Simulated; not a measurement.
# Ni2LaSi2, r2SCAN +U with spin-orbit coupling: a self-consistent calculation at fixed positions

Program: an electronic-structure code (development build), plane waves with its own PAW datasets. The cell is strained, with displaced atoms. It was generated, and needn't be a real material.

## Input

Lengths are in Å, energies in eV and positions fractional. Keys for the starting density, mixing and convergence are left out.

```yaml
crystal:
  lattice:
    - [0.002129, 4.106162, 0.003103]
    - [4.083898, 0.002129, 0.013451]
    - [2.027117, 2.050479, -4.86246]
  atoms:
    - { symbol: Ni, position: [0.744932, 0.248271, 0.507808], spin: 2, spin_axis: [-0.90736, -0.3036, 0.29073] }
    - { symbol: Ni, position: [0.23676, 0.757532, 0.507544], spin: 2, spin_axis: [-0.90736, -0.3036, 0.29073] }
    - { symbol: La, position: [0.992102, 0.990971, 0.009797] }
    - { symbol: Si, position: [0.359162, 0.349596, 0.267039] }
    - { symbol: Si, position: [0.639203, 0.631784, 0.733176] }
kpoints:
  mp_grid: { grid: [5, 5, 4], shift: [0.5, 0.0, 0.0] }
magnetization:
  noncollinear: true
  spin_orbit: true
scf:
  occupations: { method: fermi_dirac, width: 0.1415 }
hamiltonian:
  pseudopotentials: { kind: paw_fr }
  xc: r2scan
  hubbard:
    projectors: all-electron-ortho-atomic
    sites: [{ species: Ni, l: d, u_eff: 4.4 }]
basis:
  ecutwfc: 500
```

## Result

- Free energy: -19215.9008 eV per cell, -3843.1802 eV per atom (its zero depends on the PAW datasets)
- Energy extrapolated to zero smearing: -19215.8594 eV per cell
- Valence electrons: 55
- k-points at the start of the run: 100
- Spin: spinor wavefunctions
- Total spin moment of the cell: about (-1.4, -0.5, 0.5) μB

Electrons near each atom are the smooth valence density's integral over a sphere (radii in Å: Ni 1.38, La 1.40, Si 1.40). The spheres may overlap, only waves up to 11 Å⁻¹ are summed, and the values aren't ionic charges. The spin moments are the program's own, under a smooth weight round each atom that overlaps its neighbours', so an atom can show some of a neighbour's spin and they needn't add up to the total.

| Atom | Electrons | Spin moment (x, y, z), μB |
|---|---|---|
| Ni 1 | 17.93 | -0.67, -0.23, 0.22 |
| Ni 2 | 17.94 | -0.66, -0.22, 0.21 |
| La 3 | 8.27 | -0.02, -0.01, 0.01 |
| Si 4 | 3.61 | -0.02, -0.01, 0.01 |
| Si 5 | 3.64 | -0.02, -0.01, 0.01 |

Eigenvalues of the Hubbard occupation matrices (spin and orbital together):

- Ni 1 3d: 0.32 0.91 0.92 0.93 0.94 0.94 0.94 0.94 0.96 0.98
- Ni 2 3d: 0.33 0.91 0.92 0.93 0.94 0.94 0.94 0.95 0.96 0.98

Long-wave Fourier components of the smooth valence density, as its integral over the cell times exp(-iG·r), in electrons:

| h k l | d, Å | Re | Im |
|---|---|---|---|
| 0 0 1 | 4.871 | -25.4 | 1.10 |
| 1 0 0 | 3.786 | 4.04 | 0.31 |
| 1 0 1 | 3.782 | 2.24 | -0.08 |
| 0 1 0 | 3.775 | 4.15 | 0.17 |
| 0 1 1 | 3.757 | 2.16 | -0.12 |
| 1 1 1 | 2.897 | -21.3 | 0.54 |
| 1 -1 0 | 2.894 | -21.2 | -2.19 |
| 0 1 -1 | 2.550 | 3.09 | 0.38 |
| 1 0 -1 | 2.549 | 3.22 | 0.26 |
| 1 0 2 | 2.545 | 4.45 | -0.24 |
| 0 1 2 | 2.534 | 4.39 | -0.20 |
| 1 1 0 | 2.496 | 27.1 | 1.23 |
| 1 -1 1 | 2.492 | 27.2 | 0.52 |
| 1 -1 -1 | 2.484 | 27.0 | 3.20 |

This state isn't known to be the ground state.
